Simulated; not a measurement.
# La2Ag2Nb2S6, PBE: a self-consistent calculation at fixed positions

Program: an electronic-structure code (development build), plane waves with its own PAW datasets. The cell is a known structure type with other elements put in, then strained and with its atoms displaced. It was generated, and needn't be a real material.

## Input

Lengths are in Å, energies in eV and positions fractional. Keys for the starting density, mixing and convergence are left out.

```yaml
crystal:
  lattice:
    - [3.934506, 0.003692, 0.06232]
    - [1.960396, -7.51296, -0.023644]
    - [-0.159611, -0.075571, -10.075574]
  atoms:
    - { symbol: La, position: [0.690106, 0.509375, 0.734231] }
    - { symbol: La, position: [0.254668, 0.501457, 0.253464] }
    - { symbol: Ag, position: [0.446999, 0.057599, 0.738672] }
    - { symbol: Ag, position: [0.55626, 0.936383, 0.258334] }
    - { symbol: Nb, position: [0.982149, 0.014019, 0.996794] }
    - { symbol: Nb, position: [0.080974, 0.976818, 0.495731] }
    - { symbol: S, position: [0.037493, 0.875531, 0.73952] }
    - { symbol: S, position: [0.001087, 0.087439, 0.269977] }
    - { symbol: S, position: [0.401476, 0.226759, 0.969318] }
    - { symbol: S, position: [0.581789, 0.796755, 0.472925] }
    - { symbol: S, position: [0.594617, 0.753789, 0.032987] }
    - { symbol: S, position: [0.394521, 0.242153, 0.533225] }
kpoints:
  mp_grid: { grid: [5, 3, 2], shift: [0.0, 0.0, 0.5] }
magnetization:
  spin_polarized: false
scf:
  occupations: { method: fermi_dirac }
  lower_state_search: "off"
hamiltonian:
  pseudopotentials: { kind: paw }
  xc: pbe
basis:
  ecutwfc: 420
```

## Result

- Free energy: -42204.0145 eV per cell, -3517.0012 eV per atom (its zero depends on the PAW datasets)
- Energy extrapolated to zero smearing: -42203.7673 eV per cell
- Valence electrons: 122
- k-points at the start of the run: 15
- Spin: not polarised

Electrons near each atom are the smooth valence density's integral over a sphere (radii in Å: La 1.40, Ag 1.40, Nb 1.40, S 1.32). The spheres may overlap, only waves up to 11 Å⁻¹ are summed, and the values aren't ionic charges.

| Atom | Electrons |
|---|---|
| La 1 | 8.06 |
| La 2 | 8.06 |
| Ag 3 | 18.25 |
| Ag 4 | 18.44 |
| Nb 5 | 11.06 |
| Nb 6 | 11.56 |
| S 7 | 5.45 |
| S 8 | 5.65 |
| S 9 | 5.33 |
| S 10 | 5.67 |
| S 11 | 5.22 |
| S 12 | 5.28 |

Long-wave Fourier components of the smooth valence density, as its integral over the cell times exp(-iG·r), in electrons:

| h k l | d, Å | Re | Im |
|---|---|---|---|
| 0 0 1 | 10.071 | -4.51 | 0.03 |
| 0 1 0 | 7.514 | 48.6 | 2.69 |
| 0 1 1 | 6.066 | 7.50 | -2.63 |
| 0 1 -1 | 5.980 | -12.5 | -1.54 |
| 0 0 2 | 5.035 | -18.5 | -0.70 |
| 0 1 2 | 4.212 | -2.35 | 0.90 |
| 0 1 -2 | 4.155 | -1.97 | -3.48 |
| 1 0 0 | 3.806 | -18.7 | -4.70 |
| 1 1 0 | 3.804 | -14.3 | -2.97 |
| 0 2 0 | 3.757 | 35.8 | 2.14 |
| 1 0 -1 | 3.602 | 0.21 | 6.94 |
| 1 1 -1 | 3.590 | -1.16 | 1.81 |
| 0 2 1 | 3.537 | 11.7 | -6.83 |
| 1 1 1 | 3.527 | 4.83 | 4.27 |

This state isn't known to be the ground state.
